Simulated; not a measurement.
# Sn4La4, BLYP: a self-consistent calculation at fixed positions

Program: an electronic-structure code (development build), plane waves with its own PAW datasets. The cell is a known structure type with other elements put in, then strained and with its atoms displaced. It was generated, and needn't be a real material.

## Input

Lengths are in Å, energies in eV and positions fractional. Keys for the starting density, mixing and convergence are left out.

```yaml
crystal:
  lattice:
    - [4.758198, -0.029333, 0.056553]
    - [2.423386, -7.37899, 0.074562]
    - [-0.083669, 0.045358, -7.125112]
  atoms:
    - { symbol: Sn, position: [0.41285, 0.181976, 0.438925] }
    - { symbol: Sn, position: [0.603648, 0.827203, 0.933839] }
    - { symbol: Sn, position: [0.616056, 0.823852, 0.55743] }
    - { symbol: Sn, position: [0.408628, 0.188105, 0.052757] }
    - { symbol: La, position: [0.030518, 0.886236, 0.236712] }
    - { symbol: La, position: [0.940789, 0.105305, 0.747689] }
    - { symbol: La, position: [0.232539, 0.561416, 0.736858] }
    - { symbol: La, position: [0.770088, 0.448146, 0.252034] }
kpoints:
  mp_grid: { grid: [4, 3, 3], shift: [0.0, 0.0, 0.5] }
magnetization:
  spin_polarized: false
scf:
  occupations: { method: fermi_dirac }
  lower_state_search: "off"
hamiltonian:
  pseudopotentials: { kind: paw }
  xc: blyp
basis:
  ecutwfc: 420
```

## Result

- Free energy: -49242.6963 eV per cell, -6155.3370 eV per atom (its zero depends on the PAW datasets)
- Energy extrapolated to zero smearing: -49242.5842 eV per cell
- Valence electrons: 100
- k-points at the start of the run: 19
- Spin: not polarised

Electrons near each atom are the smooth valence density's integral over a sphere (radii in Å: Sn 1.40, La 1.40). The spheres may overlap, only waves up to 11 Å⁻¹ are summed, and the values aren't ionic charges.

| Atom | Electrons |
|---|---|
| Sn 1 | 12.49 |
| Sn 2 | 12.54 |
| Sn 3 | 12.53 |
| Sn 4 | 12.49 |
| La 5 | 8.26 |
| La 6 | 8.27 |
| La 7 | 8.19 |
| La 8 | 8.19 |

Long-wave Fourier components of the smooth valence density, as the integral over the cell of the density times exp(-iG·r), in electrons:

| h k l | d, Å | Re | Im |
|---|---|---|---|
| 0 1 0 | 7.364 | 18.6 | 0.16 |
| 0 0 1 | 7.123 | -0.28 | 0.72 |
| 0 1 -1 | 5.152 | 11.6 | -1.63 |
| 0 1 1 | 5.088 | -9.87 | 0.83 |
| 1 1 0 | 4.543 | -22.1 | 5.07 |
| 1 0 0 | 4.511 | -20.3 | 3.42 |
| 1 1 -1 | 3.877 | 0.20 | -0.14 |
| 1 0 -1 | 3.843 | 0.30 | -0.43 |
| 1 1 1 | 3.785 | 0.86 | -0.51 |
| 1 0 1 | 3.780 | -0.33 | -0.98 |
| 0 2 0 | 3.682 | -14.4 | 1.27 |
| 0 0 2 | 3.562 | 7.35 | -0.23 |
| 1 2 0 | 3.437 | 1.39 | 0.72 |
| 1 -1 0 | 3.396 | 7.82 | 0.07 |

This state isn't known to be the ground state.
